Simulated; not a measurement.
# Hg2Sr2Sn2, revPBE: a self-consistent calculation at fixed positions

Program: an electronic-structure code (development build), plane waves with its own PAW datasets. The cell is a slab in vacuum. It was generated, and needn't be a real material.

## Input

Lengths are in Å, energies in eV and positions fractional. Keys for the starting density, mixing and convergence are left out.

```yaml
crystal:
  lattice:
    - [9.302528, 0.0, 0.0]
    - [0.231134, 4.720002, 0.0]
    - [0.0, 0.0, 19.72324329]
  atoms:
    - { symbol: Hg, position: [0.247648, 0.265663, 0.4309636] }
    - { symbol: Hg, position: [0.764962, 0.262634, 0.5680946] }
    - { symbol: Sr, position: [0.009576, 0.7599, 0.50045192] }
    - { symbol: Sr, position: [0.516296, 0.745954, 0.50020613] }
    - { symbol: Sn, position: [0.75116, 0.250704, 0.43169669] }
    - { symbol: Sn, position: [0.2607, 0.249767, 0.5690364] }
kpoints:
  mp_grid: { grid: [2, 4, 1], shift: [0.5, 0.5, 0.0] }
magnetization:
  spin_polarized: false
scf:
  occupations: { method: methfessel_paxton, width: 0.2351 }
  lower_state_search: "off"
hamiltonian:
  pseudopotentials: { kind: paw }
  xc: revpbe
efield:
  axis: 3
  dipole_correction: true
basis:
  ecutwfc: 420
```

## Result

- Free energy: -46805.7677 eV per cell, -7800.9613 eV per atom (its zero depends on the PAW datasets)
- Energy extrapolated to zero smearing: -46805.7693 eV per cell
- Valence electrons: 88
- k-points at the start of the run: 4
- Spin: not polarised

Electrons near each atom are the smooth valence density's integral over a sphere (radii in Å: Hg 1.40, Sr 1.40, Sn 1.40). The spheres may overlap, only waves up to 11 Å⁻¹ are summed, and the values aren't ionic charges.

| Atom | Electrons |
|---|---|
| Hg 1 | 18.56 |
| Hg 2 | 18.57 |
| Sr 3 | 7.97 |
| Sr 4 | 7.98 |
| Sn 5 | 12.19 |
| Sn 6 | 12.16 |

Long-wave Fourier components of the smooth valence density, as its integral over the cell times exp(-iG·r), in electrons:

| h k l | d, Å | Re | Im |
|---|---|---|---|
| 0 0 1 | 19.723 | -80.4 | -0.01 |
| 0 0 2 | 9.862 | 60.0 | 0.00 |
| 1 0 0 | 9.291 | 1.31 | 0.33 |
| 1 0 1 | 8.405 | -5.90 | -0.18 |
| 1 0 -1 | 8.405 | 3.54 | -0.62 |
| 1 0 2 | 6.763 | 9.24 | 0.18 |
| 1 0 -2 | 6.763 | -7.57 | 0.96 |
| 0 0 3 | 6.574 | -32.9 | 0.05 |
| 1 0 3 | 5.367 | -10.6 | -0.27 |
| 1 0 -3 | 5.367 | 9.92 | -1.23 |
| 0 0 4 | 4.931 | 5.91 | -0.14 |
| 0 1 0 | 4.720 | -2.70 | -41.0 |
| 2 0 0 | 4.646 | -40.4 | 1.98 |
| 0 1 1 | 4.590 | 2.34 | 35.8 |

This state isn't known to be the ground state.
